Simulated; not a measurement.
# PrAs, r2SCAN +U: a self-consistent calculation at fixed positions

Program: an electronic-structure code (development build), plane waves with its own PAW datasets. The cell is a known structure type with other elements put in, at an estimated volume. It was generated, and needn't be a real material.

## Input

Lengths are in Å, energies in eV and positions fractional. Keys for the starting density, mixing and convergence are left out.

```yaml
crystal:
  lattice:
    - [0.0, 3.00932665, 3.00932665]
    - [3.00932665, 0.0, 3.00932665]
    - [3.00932665, 3.00932665, 0.0]
  atoms:
    - { symbol: Pr, position: [0.0, 0.0, 0.0], spin: 2.0 }
    - { symbol: As, position: [0.5, 0.5, 0.5] }
kpoints:
  mp_grid: { grid: [5, 5, 5], shift: [0.0, 0.0, 0.0] }
magnetization:
  spin_polarized: true
scf:
  occupations: { method: gaussian, width: 0.0825 }
hamiltonian:
  pseudopotentials: { kind: paw }
  xc: r2scan
  hubbard:
    projectors: all-electron-ortho-atomic
    sites: [{ species: Pr, l: f, u_eff: 4.46 }]
basis:
  ecutwfc: 500
```

## Result

- Free energy: -11816.4339 eV per cell, -5908.2170 eV per atom (its zero depends on the PAW datasets)
- Energy extrapolated to zero smearing: -11816.4337 eV per cell
- Valence electrons: 28
- k-points at the start of the run: 63 (the crystal's symmetry wasn't imposed)
- Spin: collinear
- Total spin moment of the cell: about 2.0 μB

Electrons near each atom are the smooth valence density's integral over a sphere (radii in Å: Pr 1.40, As 1.40). The spheres may overlap, only waves up to 11 Å⁻¹ are summed, and the values aren't ionic charges. The spin moments are the program's own, from other spheres that don't overlap.

| Atom | Electrons | Spin moment, μB |
|---|---|---|
| Pr 1 | 10.33 | 2.01 |
| As 2 | 14.28 | -0.05 |

Eigenvalues of the Hubbard occupation matrices (spin up; spin down):

- Pr 1 4f: 0.01 0.01 0.01 0.02 0.02 1.00 1.00; 0.00 0.00 0.00 0.00 0.01 0.01 0.01

Long-wave Fourier components of the smooth valence density, as its integral over the cell times exp(-iG·r), in electrons:

| h k l | d, Å | Re | Im |
|---|---|---|---|
| 0 0 1 | 3.475 | -4.42 | 0.00 |
| 0 1 0 | 3.475 | -4.44 | 0.00 |
| 1 0 0 | 3.475 | -4.44 | 0.00 |
| 1 1 1 | 3.475 | -4.44 | 0.00 |
| 0 1 1 | 3.009 | 15.8 | 0.00 |
| 1 0 1 | 3.009 | 15.8 | 0.00 |
| 1 1 0 | 3.009 | 15.8 | 0.00 |
| 0 1 -1 | 2.128 | 10.4 | 0.00 |
| 1 0 -1 | 2.128 | 10.4 | 0.00 |
| 1 1 2 | 2.128 | 10.4 | 0.00 |
| 1 2 1 | 2.128 | 10.4 | 0.00 |
| 1 -1 0 | 2.128 | 10.4 | 0.00 |
| 2 1 1 | 2.128 | 10.4 | 0.00 |
| 0 1 2 | 1.815 | -4.57 | 0.00 |

This state isn't known to be the ground state. An open f shell has many self-consistent states, and a run often ends in a higher one.
